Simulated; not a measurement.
# Zr4Re8, PBE: a self-consistent calculation at fixed positions

Program: an electronic-structure code (development build), plane waves with its own PAW datasets. The cell matches entry 1539258 of the Crystallography Open Database, at 0.993 times its volume per atom.

## Input

Lengths are in Å, energies in eV and positions fractional. Keys for the starting density, mixing and convergence are left out.

```yaml
crystal:
  lattice:
    - [5.249447, 0.0, 0.0]
    - [-2.624724, 4.546155, 0.0]
    - [0.0, 0.0, 8.574131]
  atoms:
    - { symbol: Zr, position: [0.3333, 0.6667, 0.058] }
    - { symbol: Zr, position: [0.6666, 0.3333, 0.558] }
    - { symbol: Zr, position: [0.3333, 0.6667, 0.442] }
    - { symbol: Zr, position: [0.6667, 0.3334, 0.942] }
    - { symbol: Re, position: [0.833, 0.666, 0.25] }
    - { symbol: Re, position: [0.167, 0.833, 0.75] }
    - { symbol: Re, position: [0.334, 0.167, 0.25] }
    - { symbol: Re, position: [0.167, 0.334, 0.75] }
    - { symbol: Re, position: [0.833, 0.167, 0.25] }
    - { symbol: Re, position: [0.666, 0.833, 0.75] }
    - { symbol: Re, position: [0.0, 0.0, 0.0] }
    - { symbol: Re, position: [0.0, 0.0, 0.5] }
kpoints:
  mp_grid: { grid: [4, 4, 2], shift: [0.0, 0.0, 0.5] }
magnetization:
  spin_polarized: false
scf:
  occupations: { method: fermi_dirac }
  lower_state_search: "off"
hamiltonian:
  pseudopotentials: { kind: paw }
  xc: pbe
basis:
  ecutwfc: 420
```

## Result

- Free energy: -103684.1656 eV per cell, -8640.3471 eV per atom (its zero depends on the PAW datasets)
- Energy extrapolated to zero smearing: -103683.9752 eV per cell
- Valence electrons: 168
- k-points at the start of the run: 10
- Spin: not polarised

Electrons near each atom are the smooth valence density's integral over a sphere (radii in Å: Zr 1.40, Re 1.40). The spheres may overlap, only waves up to 11 Å⁻¹ are summed, and the values aren't ionic charges.

| Atom | Electrons |
|---|---|
| Zr 1 | 10.08 |
| Zr 2 | 10.08 |
| Zr 3 | 10.08 |
| Zr 4 | 10.08 |
| Re 5 | 13.98 |
| Re 6 | 13.98 |
| Re 7 | 13.98 |
| Re 8 | 13.98 |
| Re 9 | 13.98 |
| Re 10 | 13.98 |
| Re 11 | 14.00 |
| Re 12 | 14.00 |

Long-wave Fourier components of the smooth valence density, as its integral over the cell times exp(-iG·r), in electrons:

| h k l | d, Å | Re | Im |
|---|---|---|---|
| 1 -1 0 | 4.546 | 16.8 | -0.01 |
| 0 1 0 | 4.546 | 16.8 | 0.00 |
| 1 0 0 | 4.546 | 16.8 | 0.00 |
| 0 0 2 | 4.287 | -19.5 | 0.00 |
| 1 -1 1 | 4.016 | -8.70 | 0.00 |
| 1 -1 -1 | 4.016 | 8.70 | 0.00 |
| 0 1 1 | 4.016 | -8.70 | 0.00 |
| 0 1 -1 | 4.016 | 8.70 | 0.00 |
| 1 0 1 | 4.016 | 8.70 | 0.00 |
| 1 0 -1 | 4.016 | -8.70 | 0.00 |
| 1 -1 2 | 3.119 | -0.47 | 0.00 |
| 1 -1 -2 | 3.119 | -0.47 | 0.00 |
| 0 1 2 | 3.119 | -0.46 | 0.00 |
| 0 1 -2 | 3.119 | -0.46 | 0.00 |

This state isn't known to be the ground state.
